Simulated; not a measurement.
# PtMg4Si3, a composed functional: a self-consistent calculation at fixed positions

Program: an electronic-structure code (development build), plane waves with its own PAW datasets. The cell is a known structure type with other elements put in, at an estimated volume. It was generated, and needn't be a real material.

## Input

Lengths are in Å, energies in eV and positions fractional. Keys for the starting density, mixing and convergence are left out.

```yaml
crystal:
  lattice:
    - [4.345621, 0.0, 0.0]
    - [0.0, 4.345621, 0.0]
    - [0.0, 0.0, 8.202612]
  atoms:
    - { symbol: Pt, position: [0.0, 0.0, 0.0] }
    - { symbol: Mg, position: [0.0, 0.5, 0.31879] }
    - { symbol: Mg, position: [0.5, 0.0, 0.31879] }
    - { symbol: Mg, position: [0.0, 0.5, 0.68121] }
    - { symbol: Mg, position: [0.5, 0.0, 0.68121] }
    - { symbol: Si, position: [0.0, 0.0, 0.5] }
    - { symbol: Si, position: [0.5, 0.5, 0.14723] }
    - { symbol: Si, position: [0.5, 0.5, 0.85277] }
kpoints:
  mp_grid: { grid: [4, 4, 3], shift: [0.5, 0.5, 0.0] }
magnetization:
  spin_polarized: false
scf:
  occupations: { method: methfessel_paxton, width: 0.0427 }
  lower_state_search: "off"
hamiltonian:
  pseudopotentials: { kind: paw }
  xc: { exchange: slater, correlation: none }
basis:
  ecutwfc: 420
```

## Result

- Free energy: -21267.2263 eV per cell, -2658.4033 eV per atom (its zero depends on the PAW datasets)
- Energy extrapolated to zero smearing: -21267.2254 eV per cell
- Valence electrons: 70
- k-points at the start of the run: 6
- Spin: not polarised

Electrons near each atom are the smooth valence density's integral over a sphere (radii in Å: Pt 1.40, Mg 1.40, Si 1.40). The spheres may overlap, only waves up to 11 Å⁻¹ are summed, and the values aren't ionic charges.

| Atom | Electrons |
|---|---|
| Pt 1 | 16.56 |
| Mg 2 | 9.15 |
| Mg 3 | 9.15 |
| Mg 4 | 9.15 |
| Mg 5 | 9.15 |
| Si 6 | 3.48 |
| Si 7 | 3.22 |
| Si 8 | 3.22 |

Long-wave Fourier components of the smooth valence density, as its integral over the cell times exp(-iG·r), in electrons:

| h k l | d, Å | Re | Im |
|---|---|---|---|
| 0 0 1 | 8.203 | 1.78 | 0.00 |
| 0 1 0 | 4.346 | 12.0 | 0.00 |
| 1 0 0 | 4.346 | 12.0 | 0.00 |
| 0 0 2 | 4.101 | -6.28 | 0.00 |
| 0 1 1 | 3.840 | 9.00 | 0.00 |
| 0 1 -1 | 3.840 | 9.00 | 0.00 |
| 1 0 1 | 3.840 | 9.00 | 0.00 |
| 1 0 -1 | 3.840 | 9.00 | 0.00 |
| 1 1 0 | 3.073 | -14.1 | 0.00 |
| 1 -1 0 | 3.073 | -14.1 | 0.00 |
| 0 1 2 | 2.983 | 12.5 | 0.00 |
| 0 1 -2 | 2.983 | 12.5 | 0.00 |
| 1 0 2 | 2.983 | 12.5 | 0.00 |
| 1 0 -2 | 2.983 | 12.5 | 0.00 |

This state isn't known to be the ground state.
